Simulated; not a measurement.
# Ba2YCu3O7, PBE: a self-consistent calculation at fixed positions

Program: an electronic-structure code (development build), plane waves with its own PAW datasets. The cell matches entry 1001454 of the Crystallography Open Database, at 0.966 times its volume per atom.

## Input

Lengths are in Å, energies in eV and positions fractional. Keys for the starting density, mixing and convergence are left out.

```yaml
crystal:
  lattice:
    - [3.7696321, 0.0, 0.0]
    - [0.0, 3.83636263, 0.0]
    - [0.0, 0.0, 11.50028934]
  atoms:
    - { symbol: Ba, position: [0.5, 0.5, 0.1827] }
    - { symbol: Ba, position: [0.5, 0.5, 0.8173] }
    - { symbol: "Y", position: [0.5, 0.5, 0.5] }
    - { symbol: Cu, position: [0.0, 0.0, 0.0], spin: 1.0 }
    - { symbol: Cu, position: [0.0, 0.0, 0.3547], spin: 1.0 }
    - { symbol: Cu, position: [0.0, 0.0, 0.6453], spin: 1.0 }
    - { symbol: O, position: [0.0, 0.0, 0.159] }
    - { symbol: O, position: [0.0, 0.0, 0.841] }
    - { symbol: O, position: [0.5, 0.0, 0.3771] }
    - { symbol: O, position: [0.5, 0.0, 0.6229] }
    - { symbol: O, position: [0.0, 0.5, 0.3773] }
    - { symbol: O, position: [0.0, 0.5, 0.6227] }
    - { symbol: O, position: [0.0, 0.5, 0.0] }
kpoints:
  mp_grid: { grid: [5, 5, 2], shift: [0.5, 0.5, 0.5] }
magnetization:
  spin_polarized: true
scf:
  occupations: { method: fermi_dirac }
hamiltonian:
  pseudopotentials: { kind: paw }
  xc: pbe
basis:
  ecutwfc: 420
```

## Result

- Free energy: -39601.3426 eV per cell, -3046.2571 eV per atom (its zero depends on the PAW datasets)
- Energy extrapolated to zero smearing: -39601.2597 eV per cell
- Valence electrons: 130
- k-points at the start of the run: 9
- Spin: collinear, with every site's spin moment under 0.01 μB

Electrons near each atom are the smooth valence density's integral over a sphere (radii in Å: Ba 1.40, Y 1.40, Cu 1.40, O 0.95). The spheres may overlap, only waves up to 11 Å⁻¹ are summed, and the values aren't ionic charges.

| Atom | Electrons |
|---|---|
| Ba 1 | 7.42 |
| Ba 2 | 7.42 |
| Y 3 | 9.05 |
| Cu 4 | 19.55 |
| Cu 5 | 19.32 |
| Cu 6 | 19.32 |
| O 7 | 5.66 |
| O 8 | 5.66 |
| O 9 | 5.72 |
| O 10 | 5.72 |
| O 11 | 5.71 |
| O 12 | 5.71 |
| O 13 | 5.63 |

Long-wave Fourier components of the smooth valence density, as its integral over the cell times exp(-iG·r), in electrons:

| h k l | d, Å | Re | Im |
|---|---|---|---|
| 0 0 1 | 11.500 | -11.5 | 0.00 |
| 0 0 2 | 5.750 | 9.14 | 0.00 |
| 0 1 0 | 3.836 | 35.7 | 0.00 |
| 0 0 3 | 3.833 | 37.3 | 0.00 |
| 1 0 0 | 3.770 | 46.0 | 0.00 |
| 0 1 1 | 3.639 | -0.54 | 0.00 |
| 0 1 -1 | 3.639 | -0.54 | 0.00 |
| 1 0 1 | 3.582 | 9.48 | 0.00 |
| 1 0 -1 | 3.582 | 9.48 | 0.00 |
| 0 1 2 | 3.191 | -1.84 | 0.00 |
| 0 1 -2 | 3.191 | -1.84 | 0.00 |
| 1 0 2 | 3.153 | 7.53 | 0.00 |
| 1 0 -2 | 3.153 | 7.53 | 0.00 |
| 0 0 4 | 2.875 | -25.3 | 0.00 |

This state isn't known to be the ground state.
